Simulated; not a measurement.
# Ge2Nb5Mo, a composed functional: a self-consistent calculation at fixed positions

Program: an electronic-structure code (development build), plane waves with its own PAW datasets. The cell is a crystal's, with a point defect. It was generated, and needn't be a real material.

## Input

Lengths are in Å, energies in eV and positions fractional. Keys for the starting density, mixing and convergence are left out.

```yaml
crystal:
  lattice:
    - [5.220469, 0.031276, 0.055485]
    - [0.031276, 5.215481, -0.031417]
    - [0.055485, -0.031417, 5.202947]
  atoms:
    - { symbol: Ge, position: [0.025683, 0.971745, 0.994229] }
    - { symbol: Ge, position: [0.497276, 0.497219, 0.503042] }
    - { symbol: Nb, position: [0.266935, 0.993538, 0.506695] }
    - { symbol: Mo, position: [0.482224, 0.762505, 0.025755] }
    - { symbol: Nb, position: [0.753915, 0.040799, 0.501266] }
    - { symbol: Nb, position: [0.52267, 0.255962, 0.99335] }
    - { symbol: Nb, position: [0.99102, 0.518121, 0.75559] }
    - { symbol: Nb, position: [0.001851, 0.498012, 0.248878] }
kpoints:
  mp_grid: { grid: [4, 4, 4], shift: [0.0, 0.5, 0.0] }
magnetization:
  spin_polarized: false
scf:
  occupations: { method: fermi_dirac }
  lower_state_search: "off"
hamiltonian:
  pseudopotentials: { kind: paw }
  xc:
    exchange: { pbe: { weight: 1.0, kappa: 1.218, mu: 0.1365 } }
    correlation: pbe
basis:
  ecutwfc: 420
```

## Result

- Free energy: -35908.8394 eV per cell, -4488.6049 eV per atom (its zero depends on the PAW datasets)
- Energy extrapolated to zero smearing: -35908.7344 eV per cell
- Valence electrons: 107
- k-points at the start of the run: 32
- Spin: not polarised

Electrons near each atom are the smooth valence density's integral over a sphere (radii in Å: Ge 1.40, Nb 1.40, Mo 1.40). The spheres may overlap, only waves up to 11 Å⁻¹ are summed, and the values aren't ionic charges.

| Atom | Electrons |
|---|---|
| Ge 1 | 13.14 |
| Ge 2 | 13.11 |
| Nb 3 | 11.43 |
| Mo 4 | 12.68 |
| Nb 5 | 11.45 |
| Nb 6 | 11.39 |
| Nb 7 | 11.47 |
| Nb 8 | 11.43 |

Long-wave Fourier components of the smooth valence density, as its integral over the cell times exp(-iG·r), in electrons:

| h k l | d, Å | Re | Im |
|---|---|---|---|
| 1 0 0 | 5.219 | -1.88 | -1.43 |
| 0 1 0 | 5.215 | 0.05 | 1.77 |
| 0 0 1 | 5.202 | 1.31 | -0.21 |
| 1 0 1 | 3.724 | 4.55 | -0.14 |
| 1 1 0 | 3.712 | 8.44 | -0.43 |
| 0 1 -1 | 3.706 | 4.26 | 4.29 |
| 1 -1 0 | 3.667 | -1.41 | -4.06 |
| 0 1 1 | 3.660 | 5.79 | 5.29 |
| 1 0 -1 | 3.646 | 5.50 | -2.71 |
| 1 -1 1 | 3.031 | 2.78 | -1.66 |
| 1 1 1 | 3.031 | -2.00 | -0.32 |
| 1 1 -1 | 3.012 | 1.46 | -1.44 |
| 1 -1 -1 | 2.964 | -3.57 | -3.18 |
| 2 0 0 | 2.610 | 29.3 | -0.64 |

This state isn't known to be the ground state.
